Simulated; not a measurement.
# GeLiIn, PBE: a self-consistent calculation at fixed positions

Program: an electronic-structure code (development build), plane waves with its own PAW datasets. The cell is a known structure type with other elements put in, at an estimated volume. It was generated, and needn't be a real material.

## Input

Lengths are in Å, energies in eV and positions fractional. Keys for the starting density, mixing and convergence are left out.

```yaml
crystal:
  lattice:
    - [0.0, 3.229209, 3.229209]
    - [3.229209, 0.0, 3.229209]
    - [3.229209, 3.229209, 0.0]
  atoms:
    - { symbol: Ge, position: [0.5, 0.5, 0.5] }
    - { symbol: Li, position: [0.75, 0.75, 0.75] }
    - { symbol: In, position: [0.25, 0.25, 0.25] }
kpoints:
  mp_grid: { grid: [5, 5, 5], shift: [0.0, 0.0, 0.0] }
magnetization:
  spin_polarized: false
scf:
  occupations: { method: gaussian, width: 0.0525 }
  lower_state_search: "off"
hamiltonian:
  pseudopotentials: { kind: paw }
  xc: pbe
basis:
  ecutwfc: 420
```

## Result

- Free energy: -10098.1607 eV per cell, -3366.0536 eV per atom (its zero depends on the PAW datasets)
- Energy extrapolated to zero smearing: -10098.1599 eV per cell
- Valence electrons: 30
- k-points at the start of the run: 10
- Spin: not polarised

Electrons near each atom are the smooth valence density's integral over a sphere (radii in Å: Ge 1.40, Li 1.40, In 1.40). The spheres may overlap, only waves up to 11 Å⁻¹ are summed, and the values aren't ionic charges.

| Atom | Electrons |
|---|---|
| Ge 1 | 12.86 |
| Li 2 | 2.57 |
| In 3 | 11.45 |

Long-wave Fourier components of the smooth valence density, as its integral over the cell times exp(-iG·r), in electrons:

| h k l | d, Å | Re | Im |
|---|---|---|---|
| 0 0 1 | 3.729 | -10.9 | -6.87 |
| 0 1 0 | 3.729 | -10.9 | -6.87 |
| 1 0 0 | 3.729 | -10.9 | -6.87 |
| 1 1 1 | 3.729 | -10.9 | 6.87 |
| 0 1 1 | 3.229 | 0.20 | 0.00 |
| 1 0 1 | 3.229 | 0.20 | 0.00 |
| 1 1 0 | 3.229 | 0.20 | 0.00 |
| 0 1 -1 | 2.283 | 15.3 | 0.00 |
| 1 0 -1 | 2.283 | 15.3 | 0.00 |
| 1 1 2 | 2.283 | 15.3 | 0.00 |
| 1 -1 0 | 2.283 | 15.3 | 0.00 |
| 1 2 1 | 2.283 | 15.3 | 0.00 |
| 2 1 1 | 2.283 | 15.3 | 0.00 |
| 0 1 2 | 1.947 | -7.05 | 3.06 |

This state isn't known to be the ground state.
